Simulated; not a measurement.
# Mg2B4, r2SCAN: a self-consistent calculation at fixed positions

Program: an electronic-structure code (development build), plane waves with its own PAW datasets. The cell is strained, with displaced atoms. It was generated, and needn't be a real material.

## Input

Lengths are in Å, energies in eV and positions fractional. Keys for the starting density, mixing and convergence are left out.

```yaml
crystal:
  lattice:
    - [4.701204, 2.690288, 0.017358]
    - [-1.5855, 2.722213, 0.002279]
    - [0.008597, 0.007964, 3.590267]
  atoms:
    - { symbol: Mg, position: [0.003926, 0.019338, 0.976783] }
    - { symbol: Mg, position: [0.500224, 0.443529, 0.959361] }
    - { symbol: B, position: [0.133252, 0.547023, 0.536296] }
    - { symbol: B, position: [0.624819, 0.01529, 0.446718] }
    - { symbol: B, position: [0.365239, 0.952941, 0.499368] }
    - { symbol: B, position: [0.832012, 0.528079, 0.471415] }
kpoints:
  mp_grid: { grid: [4, 6, 5], shift: [0.5, 0.5, 0.5] }
magnetization:
  spin_polarized: false
scf:
  occupations: { method: cold, width: 0.0352 }
  lower_state_search: "off"
hamiltonian:
  pseudopotentials: { kind: paw }
  xc: r2scan
basis:
  ecutwfc: 500
```

## Result

- Free energy: -4478.3053 eV per cell, -746.3842 eV per atom (its zero depends on the PAW datasets)
- Energy extrapolated to zero smearing: -4478.3052 eV per cell
- Valence electrons: 32
- k-points at the start of the run: 60
- Spin: not polarised

Electrons near each atom are the smooth valence density's integral over a sphere (radii in Å: Mg 1.40, B 1.15). The spheres may overlap, only waves up to 11 Å⁻¹ are summed, and the values aren't ionic charges.

| Atom | Electrons |
|---|---|
| Mg 1 | 9.18 |
| Mg 2 | 9.27 |
| B 3 | 3.08 |
| B 4 | 3.40 |
| B 5 | 3.35 |
| B 6 | 3.06 |

Long-wave Fourier components of the smooth valence density, as its integral over the cell times exp(-iG·r), in electrons:

| h k l | d, Å | Re | Im |
|---|---|---|---|
| 1 0 0 | 5.416 | -0.52 | 0.00 |
| 0 0 1 | 3.590 | 7.83 | 2.55 |
| 0 1 0 | 3.150 | 0.44 | -2.36 |
| 1 0 1 | 3.001 | 1.35 | -0.58 |
| 1 0 -1 | 2.984 | -0.36 | 0.09 |
| 1 -1 0 | 2.732 | 9.53 | -2.12 |
| 1 1 0 | 2.714 | 10.4 | 1.40 |
| 2 0 0 | 2.708 | 12.9 | -0.55 |
| 0 1 1 | 2.370 | 1.01 | -4.44 |
| 0 1 -1 | 2.366 | -0.26 | -2.55 |
| 1 -1 1 | 2.176 | 13.8 | 1.18 |
| 1 -1 -1 | 2.172 | 13.0 | -3.63 |
| 1 1 1 | 2.170 | 12.4 | 3.64 |
| 2 0 1 | 2.169 | 12.2 | 2.16 |

This state isn't known to be the ground state.
